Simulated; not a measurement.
# YIn2PdAu, a composed functional: a self-consistent calculation at fixed positions

Program: an electronic-structure code (development build), plane waves with its own PAW datasets. The cell is a crystal's, with a point defect. It was generated, and needn't be a real material.

## Input

Lengths are in Å, energies in eV and positions fractional. Keys for the starting density, mixing and convergence are left out.

```yaml
crystal:
  lattice:
    - [-0.020437, 4.405088, 0.041962]
    - [4.368375, -0.020437, 0.026038]
    - [2.143261, 2.142839, -5.096176]
  atoms:
    - { symbol: "Y", position: [0.981775, 0.991638, 0.015495] }
    - { symbol: In, position: [0.408334, 0.404529, 0.220928] }
    - { symbol: In, position: [0.618046, 0.622433, 0.7437] }
    - { symbol: Pd, position: [0.738726, 0.251476, 0.509786] }
    - { symbol: Au, position: [0.247401, 0.729343, 0.494582] }
kpoints:
  mp_grid: { grid: [3, 3, 2], shift: [0, 0, 0] }
magnetization:
  spin_polarized: false
scf:
  occupations: { method: fermi_dirac }
hamiltonian:
  pseudopotentials: { kind: paw }
  xc: { exchange: pbe, correlation: pbe, exx: { coeff: 0.128 } }
basis:
  ecutwfc: 420
```

## Result

The hybrid ran on the mesh above. Its free energy and density were then corrected to a 5×5×4 mesh, by adding the change that a PBE run showed between the two meshes.

- Free energy: -35172.9116 eV per cell, -7034.5823 eV per atom (its zero depends on the PAW datasets)
- Valence electrons: 74
- k-points at the start of the run: 10
- Spin: not polarised

Electrons near each atom are the smooth valence density's integral over a sphere (radii in Å: Y 1.40, In 1.40, Pd 1.40, Au 1.40). The spheres may overlap, only waves up to 11 Å⁻¹ are summed, and the values aren't ionic charges.

| Atom | Electrons |
|---|---|
| Y 1 | 8.74 |
| In 2 | 11.97 |
| In 3 | 12.06 |
| Pd 4 | 17.56 |
| Au 5 | 18.16 |

Long-wave Fourier components of the smooth valence density, as its integral over the cell times exp(-iG·r), in electrons:

| h k l | d, Å | Re | Im |
|---|---|---|---|
| 0 0 1 | 5.129 | -21.7 | -0.22 |
| 1 0 0 | 4.076 | -8.76 | 1.68 |
| 0 1 0 | 4.037 | -9.62 | 1.79 |
| 1 0 1 | 4.019 | -6.22 | 0.07 |
| 0 1 1 | 4.002 | -2.63 | -0.80 |
| 1 -1 0 | 3.116 | -3.11 | 0.77 |
| 1 1 1 | 3.087 | -3.21 | -2.66 |
| 1 0 -1 | 2.727 | 13.6 | -0.47 |
| 0 1 -1 | 2.708 | 12.6 | -0.72 |
| 0 1 2 | 2.677 | 10.0 | 0.39 |
| 1 0 2 | 2.676 | 15.2 | 1.06 |
| 1 1 0 | 2.671 | 28.3 | 2.40 |
| 1 -1 -1 | 2.669 | 26.5 | 0.51 |
| 1 -1 1 | 2.657 | 25.9 | -0.71 |

This state isn't known to be the ground state.
